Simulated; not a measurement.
# PrBSiOs2, revPBE: a self-consistent calculation at fixed positions

Program: an electronic-structure code (development build), plane waves with its own PAW datasets. The cell is a crystal's, with a point defect. It was generated, and needn't be a real material.

## Input

Lengths are in Å, energies in eV and positions fractional. Keys for the starting density, mixing and convergence are left out.

```yaml
crystal:
  lattice:
    - [-0.102739, 3.866716, 0.027844]
    - [3.850889, -0.102739, 0.01421]
    - [1.857197, 1.848915, -4.916535]
  atoms:
    - { symbol: Pr, position: [0.022039, 0.004204, 0.994458] }
    - { symbol: B, position: [0.364621, 0.374494, 0.266534] }
    - { symbol: Si, position: [0.630303, 0.631676, 0.737351] }
    - { symbol: Os, position: [0.745883, 0.242433, 0.492868] }
    - { symbol: Os, position: [0.257624, 0.772216, 0.502404] }
kpoints:
  mp_grid: { grid: [5, 5, 4], shift: [0.0, 0.5, 0.5] }
magnetization:
  spin_polarized: false
scf:
  occupations: { method: fermi_dirac, width: 0.0152 }
  lower_state_search: "off"
hamiltonian:
  pseudopotentials: { kind: paw }
  xc: revpbe
basis:
  ecutwfc: 420
```

## Result

- Free energy: -30524.9219 eV per cell, -6104.9844 eV per atom (its zero depends on the PAW datasets)
- Energy extrapolated to zero smearing: -30524.9159 eV per cell
- Valence electrons: 52
- k-points at the start of the run: 50
- Spin: not polarised

Electrons near each atom are the smooth valence density's integral over a sphere (radii in Å: Pr 1.40, B 1.15, Si 1.40, Os 1.40). The spheres may overlap, only waves up to 11 Å⁻¹ are summed, and the values aren't ionic charges.

| Atom | Electrons |
|---|---|
| Pr 1 | 10.56 |
| B 2 | 2.93 |
| Si 3 | 4.74 |
| Os 4 | 15.44 |
| Os 5 | 15.45 |

Long-wave Fourier components of the smooth valence density, as its integral over the cell times exp(-iG·r), in electrons:

| h k l | d, Å | Re | Im |
|---|---|---|---|
| 0 0 1 | 4.937 | -16.9 | 0.27 |
| 1 0 0 | 3.614 | 3.91 | -1.05 |
| 0 1 0 | 3.594 | 6.67 | -0.25 |
| 1 0 1 | 3.580 | 6.11 | -0.72 |
| 0 1 1 | 3.575 | 2.13 | 0.25 |
| 1 -1 0 | 2.801 | -9.76 | -1.07 |
| 1 1 1 | 2.656 | -9.26 | 0.04 |
| 1 0 -1 | 2.523 | 5.50 | -0.97 |
| 0 1 -1 | 2.510 | 4.39 | -0.52 |
| 0 1 2 | 2.491 | 7.56 | 0.36 |
| 1 0 2 | 2.488 | 3.83 | 0.00 |
| 0 0 2 | 2.469 | 16.6 | 0.66 |
| 1 -1 -1 | 2.441 | 17.7 | 0.15 |
| 1 -1 1 | 2.432 | 17.7 | -0.05 |

This state isn't known to be the ground state.
